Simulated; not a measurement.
# La2PdO4, r2SCAN with spin-orbit coupling: a self-consistent calculation at fixed positions

Program: an electronic-structure code (development build), plane waves with its own PAW datasets. The cell is strained, with displaced atoms. It was generated, and needn't be a real material.

## Input

Lengths are in Å, energies in eV and positions fractional. Keys for the starting density, mixing and convergence are left out.

```yaml
crystal:
  lattice:
    - [-0.003135, 4.042228, 0.12221]
    - [4.006682, -0.003135, 0.028995]
    - [1.956654, 1.829375, -6.050397]
  atoms:
    - { symbol: La, position: [0.386162, 0.348753, 0.292306] }
    - { symbol: La, position: [0.67027, 0.706936, 0.684277] }
    - { symbol: Pd, position: [0.9762, 0.991628, 0.006323], spin: 1, spin_axis: [0.29571, 0.27647, -0.9144] }
    - { symbol: O, position: [0.446151, 0.999099, 0.979449] }
    - { symbol: O, position: [0.95479, 0.521584, 0.002427] }
    - { symbol: O, position: [0.794989, 0.290161, 0.506477] }
    - { symbol: O, position: [0.299827, 0.747316, 0.454973] }
kpoints:
  mp_grid: { grid: [5, 5, 3], shift: [0.5, 0.5, 0.0] }
magnetization:
  noncollinear: true
  spin_orbit: true
scf:
  occupations: { method: fermi_dirac, width: 0.0131 }
hamiltonian:
  pseudopotentials: { kind: paw_fr }
  xc: r2scan
basis:
  ecutwfc: 500
```

## Result

- Free energy: -21762.1987 eV per cell, -3108.8855 eV per atom (its zero depends on the PAW datasets)
- Energy extrapolated to zero smearing: -21762.1987 eV per cell
- Valence electrons: 64
- k-points at the start of the run: 75
- Spin: spinor wavefunctions, with every site's spin moment under 0.01 μB

Electrons near each atom are the smooth valence density's integral over a sphere (radii in Å: La 1.40, Pd 1.40, O 0.95). The spheres may overlap, only waves up to 11 Å⁻¹ are summed, and the values aren't ionic charges.

| Atom | Electrons |
|---|---|
| La 1 | 8.41 |
| La 2 | 8.33 |
| Pd 3 | 17.79 |
| O 4 | 5.74 |
| O 5 | 5.75 |
| O 6 | 5.78 |
| O 7 | 5.80 |

Long-wave Fourier components of the smooth valence density, as the integral over the cell of the density times exp(-iG·r), in electrons:

| h k l | d, Å | Re | Im |
|---|---|---|---|
| 0 0 1 | 6.117 | 10.5 | -1.79 |
| 1 0 0 | 3.905 | 6.18 | 3.14 |
| 0 1 0 | 3.824 | 7.29 | 2.42 |
| 0 1 1 | 3.791 | 8.53 | 2.45 |
| 1 0 1 | 3.765 | 6.28 | 1.42 |
| 0 0 2 | 3.058 | 22.6 | 1.28 |
| 1 0 -1 | 2.961 | 19.9 | 0.02 |
| 0 1 -1 | 2.879 | 18.1 | -0.78 |
| 1 -1 0 | 2.847 | 1.53 | -0.58 |
| 1 1 1 | 2.840 | 1.64 | -0.32 |
| 0 1 2 | 2.837 | 13.6 | 0.92 |
| 1 0 2 | 2.785 | 21.0 | -0.94 |
| 1 1 0 | 2.631 | 7.26 | -2.31 |
| 1 -1 -1 | 2.614 | 9.47 | -3.46 |

This state isn't known to be the ground state.
